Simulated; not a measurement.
# K2Li2S2H8, PBE: a self-consistent calculation at fixed positions

Program: an electronic-structure code (development build), plane waves with its own PAW datasets. The cell is a known structure type with other elements put in, then strained and with its atoms displaced. It was generated, and needn't be a real material.

## Input

Lengths are in Å, energies in eV and positions fractional. Keys for the starting density, mixing and convergence are left out.

```yaml
crystal:
  lattice:
    - [2.786611, 4.596973, 0.018154]
    - [-2.442453, 4.398274, -0.062041]
    - [0.133303, -0.042119, 8.113912]
  atoms:
    - { symbol: K, position: [0.995073, 0.003223, 0.00618] }
    - { symbol: K, position: [0.005581, 0.006583, 0.50626] }
    - { symbol: Li, position: [0.320666, 0.349621, 0.308828] }
    - { symbol: Li, position: [0.676921, 0.658981, 0.819254] }
    - { symbol: S, position: [0.333911, 0.327043, 0.709089] }
    - { symbol: S, position: [0.666739, 0.673141, 0.208208] }
    - { symbol: H, position: [0.329955, 0.327047, 0.536224] }
    - { symbol: H, position: [0.668906, 0.652886, 0.050748] }
    - { symbol: H, position: [0.361202, 0.054259, 0.761418] }
    - { symbol: H, position: [0.935566, 0.432711, 0.260711] }
    - { symbol: H, position: [0.573205, 0.365107, 0.758309] }
    - { symbol: H, position: [0.639747, 0.946407, 0.251742] }
    - { symbol: H, position: [0.050607, 0.586105, 0.760878] }
    - { symbol: H, position: [0.423392, 0.640503, 0.256237] }
kpoints:
  mp_grid: { grid: [4, 4, 3], shift: [0.0, 0.0, 0.5] }
magnetization:
  spin_polarized: false
scf:
  occupations: { method: fermi_dirac }
  lower_state_search: "off"
hamiltonian:
  pseudopotentials: { kind: paw }
  xc: pbe
basis:
  ecutwfc: 420
```

## Result

- Free energy: -5404.2071 eV per cell, -386.0148 eV per atom (its zero depends on the PAW datasets)
- Energy extrapolated to zero smearing: -5404.0810 eV per cell
- Valence electrons: 44
- k-points at the start of the run: 26
- Spin: not polarised

Electrons near each atom are the smooth valence density's integral over a sphere (radii in Å: K 1.40, Li 1.40, S 1.32, H 0.66). The spheres may overlap, only waves up to 11 Å⁻¹ are summed, and the values aren't ionic charges.

| Atom | Electrons |
|---|---|
| K 1 | 7.88 |
| K 2 | 7.87 |
| Li 3 | 2.87 |
| Li 4 | 2.84 |
| S 5 | 5.95 |
| S 6 | 6.13 |
| H 7 | 0.74 |
| H 8 | 0.84 |
| H 9 | 0.74 |
| H 10 | 0.73 |
| H 11 | 0.71 |
| H 12 | 0.78 |
| H 13 | 0.70 |
| H 14 | 0.72 |

Long-wave Fourier components of the smooth valence density, as its integral over the cell times exp(-iG·r), in electrons:

| h k l | d, Å | Re | Im |
|---|---|---|---|
| 0 0 1 | 8.111 | 0.23 | -0.14 |
| 1 0 0 | 4.667 | 5.60 | -0.05 |
| 1 1 0 | 4.488 | 4.97 | -0.33 |
| 0 1 0 | 4.367 | 5.05 | -0.34 |
| 1 0 1 | 4.085 | 3.67 | 4.85 |
| 0 0 2 | 4.055 | -0.44 | -1.75 |
| 1 0 -1 | 4.006 | -3.81 | 4.74 |
| 1 1 -1 | 3.946 | 3.69 | -3.64 |
| 1 1 1 | 3.907 | -3.62 | -3.68 |
| 0 1 -1 | 3.899 | -4.11 | 4.16 |
| 0 1 1 | 3.793 | 3.87 | 4.48 |
| 1 0 2 | 3.096 | 14.0 | -0.35 |
| 1 0 -2 | 3.027 | 13.6 | 0.38 |
| 1 1 -2 | 3.027 | 13.9 | 0.00 |

This state isn't known to be the ground state.
